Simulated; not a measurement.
# Bi2Ag2K4, a composed functional: a self-consistent calculation at fixed positions

Program: an electronic-structure code (development build), plane waves with its own PAW datasets. The cell is disordered. It was generated, and needn't be a real material.

## Input

Lengths are in Å, energies in eV and positions fractional. Keys for the starting density, mixing and convergence are left out.

```yaml
crystal:
  lattice:
    - [7.907775, -0.126566, -1.103329]
    - [-0.607406, 6.156029, -0.79045]
    - [-0.103882, 0.569317, 6.280903]
  atoms:
    - { symbol: Bi, position: [0.227797, 0.829484, 0.508991] }
    - { symbol: Bi, position: [0.735045, 0.212518, 0.089515] }
    - { symbol: Ag, position: [0.470277, 0.420637, 0.739981] }
    - { symbol: Ag, position: [0.575191, 0.544112, 0.310728] }
    - { symbol: K, position: [0.874745, 0.344625, 0.641221] }
    - { symbol: K, position: [0.176832, 0.325313, 0.271447] }
    - { symbol: K, position: [0.90878, 0.752441, 0.089658] }
    - { symbol: K, position: [0.365818, 0.890587, 0.031191] }
kpoints:
  mp_grid: { grid: [3, 3, 3], shift: [0.0, 0.5, 0.5] }
magnetization:
  spin_polarized: false
scf:
  occupations: { method: fermi_dirac }
  lower_state_search: "off"
hamiltonian:
  pseudopotentials: { kind: paw }
  xc: { exchange: { slater: 0.73, b88: 0.27 }, correlation: lyp }
basis:
  ecutwfc: 420
```

## Result

- Free energy: -45081.7188 eV per cell, -5635.2148 eV per atom (its zero depends on the PAW datasets)
- Energy extrapolated to zero smearing: -45081.6959 eV per cell
- Valence electrons: 104
- k-points at the start of the run: 14
- Spin: not polarised

Electrons near each atom are the smooth valence density's integral over a sphere (radii in Å: Bi 1.40, Ag 1.40, K 1.40). The spheres may overlap, only waves up to 11 Å⁻¹ are summed, and the values aren't ionic charges.

| Atom | Electrons |
|---|---|
| Bi 1 | 12.85 |
| Bi 2 | 12.89 |
| Ag 3 | 17.84 |
| Ag 4 | 17.90 |
| K 5 | 7.84 |
| K 6 | 7.86 |
| K 7 | 7.86 |
| K 8 | 7.87 |

Long-wave Fourier components of the smooth valence density, as the integral over the cell of the density times exp(-iG·r), in electrons:

| h k l | d, Å | Re | Im |
|---|---|---|---|
| 1 0 0 | 7.848 | -22.3 | 1.72 |
| 0 0 1 | 6.223 | -1.55 | -12.0 |
| 0 1 0 | 6.200 | -24.1 | -5.28 |
| 1 0 -1 | 5.305 | -7.27 | 18.7 |
| 1 -1 0 | 5.124 | 4.34 | -13.6 |
| 1 1 0 | 4.641 | 35.8 | -8.60 |
| 1 0 1 | 4.536 | 8.33 | 10.7 |
| 0 1 -1 | 4.509 | 3.25 | -4.29 |
| 0 1 1 | 4.284 | 18.8 | -7.47 |
| 1 -1 -1 | 4.082 | -10.7 | 5.51 |
| 1 1 -1 | 3.982 | 1.45 | 6.00 |
| 2 0 0 | 3.924 | 0.91 | 1.66 |
| 1 -1 1 | 3.841 | -2.38 | -1.46 |
| 2 0 -1 | 3.587 | 20.8 | 0.02 |

This state isn't known to be the ground state.
